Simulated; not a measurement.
# PbTiO3F, PBE +U with spin-orbit coupling: a self-consistent calculation at fixed positions

Program: an electronic-structure code (development build), plane waves with its own PAW datasets. The cell is a crystal's, with a point defect. It was generated, and needn't be a real material.

## Input

Lengths are in Å, energies in eV and positions fractional. Keys for the starting density, mixing and convergence are left out.

```yaml
crystal:
  lattice:
    - [4.043073, -0.008259, 0.013752]
    - [-0.008259, 4.067045, -0.031919]
    - [0.014697, -0.034112, 4.264416]
  atoms:
    - { symbol: Pb, position: [0.969694, 0.008716, 0.018288] }
    - { symbol: Ti, position: [0.488641, 0.502124, 0.561987], spin: 1, spin_axis: [0.75391, 0.104, -0.6487] }
    - { symbol: O, position: [0.498136, 0.500081, 0.092667] }
    - { symbol: O, position: [0.4828, 0.998952, 0.631854] }
    - { symbol: O, position: [0.022796, 0.471768, 0.613257] }
    - { symbol: F, position: [0.995192, 0.28855, 0.404975] }
kpoints:
  mp_grid: { grid: [5, 5, 4], shift: [0.0, 0.5, 0.0] }
magnetization:
  noncollinear: true
  spin_orbit: true
scf:
  occupations: { method: fermi_dirac, width: 0.0172 }
hamiltonian:
  pseudopotentials: { kind: paw_fr }
  xc: pbe
  hubbard:
    projectors: all-electron-ortho-atomic
    sites: [{ species: Ti, l: d, u_eff: 3.98 }]
total_charge: 2
basis:
  ecutwfc: 420
```

## Result

- Free energy: -16967.0154 eV per cell, -2827.8359 eV per atom (its zero depends on the PAW datasets)
- Energy extrapolated to zero smearing: -16967.0147 eV per cell
- Valence electrons: 49
- k-points at the start of the run: 100
- Spin: spinor wavefunctions
- Total spin moment of the cell: about (-0.6, -0.1, 0.5) μB

Electrons near each atom are the smooth valence density's integral over a sphere (radii in Å: Pb 1.40, Ti 1.40, O 0.95, F 0.96). The spheres may overlap, only waves up to 11 Å⁻¹ are summed, and the values aren't ionic charges. The spin moments are the program's own, under a smooth weight round each atom that overlaps its neighbours', so an atom can show some of a neighbour's spin and they needn't add up to the total.

| Atom | Electrons | Spin moment (x, y, z), μB |
|---|---|---|
| Pb 1 | 11.71 | -0.04, -0.01, 0.03 |
| Ti 2 | 11.00 | 0.03, 0.01, -0.03 |
| O 3 | 5.42 | -0.32, -0.05, 0.27 |
| O 4 | 5.48 | -0.24, -0.04, 0.20 |
| O 5 | 6.45 | -0.01, 0.00, 0.01 |
| F 6 | 7.42 | -0.02, 0.00, 0.01 |

Eigenvalues of the Hubbard occupation matrices (spin and orbital together):

- Ti 2 3d: 0.11 0.12 0.13 0.14 0.15 0.18 0.24 0.25 0.26 0.28

Long-wave Fourier components of the smooth valence density, as its integral over the cell times exp(-iG·r), in electrons:

| h k l | d, Å | Re | Im |
|---|---|---|---|
| 0 0 1 | 4.264 | -6.25 | 3.13 |
| 0 1 0 | 4.067 | -5.30 | -6.92 |
| 1 0 0 | 4.043 | 1.40 | 0.01 |
| 0 1 -1 | 2.966 | 13.7 | 4.08 |
| 1 0 1 | 2.944 | 6.54 | -1.91 |
| 1 0 -1 | 2.924 | 4.15 | 6.80 |
| 0 1 1 | 2.920 | 8.58 | 4.23 |
| 1 -1 0 | 2.873 | 8.33 | 8.14 |
| 1 1 0 | 2.861 | 8.54 | -4.15 |
| 1 -1 1 | 2.400 | 11.3 | -7.99 |
| 1 1 -1 | 2.383 | 11.4 | 9.47 |
| 1 1 1 | 2.369 | 6.95 | -0.63 |
| 1 -1 -1 | 2.365 | 7.15 | 1.48 |
| 0 0 2 | 2.132 | 11.1 | -10.2 |

This state isn't known to be the ground state.
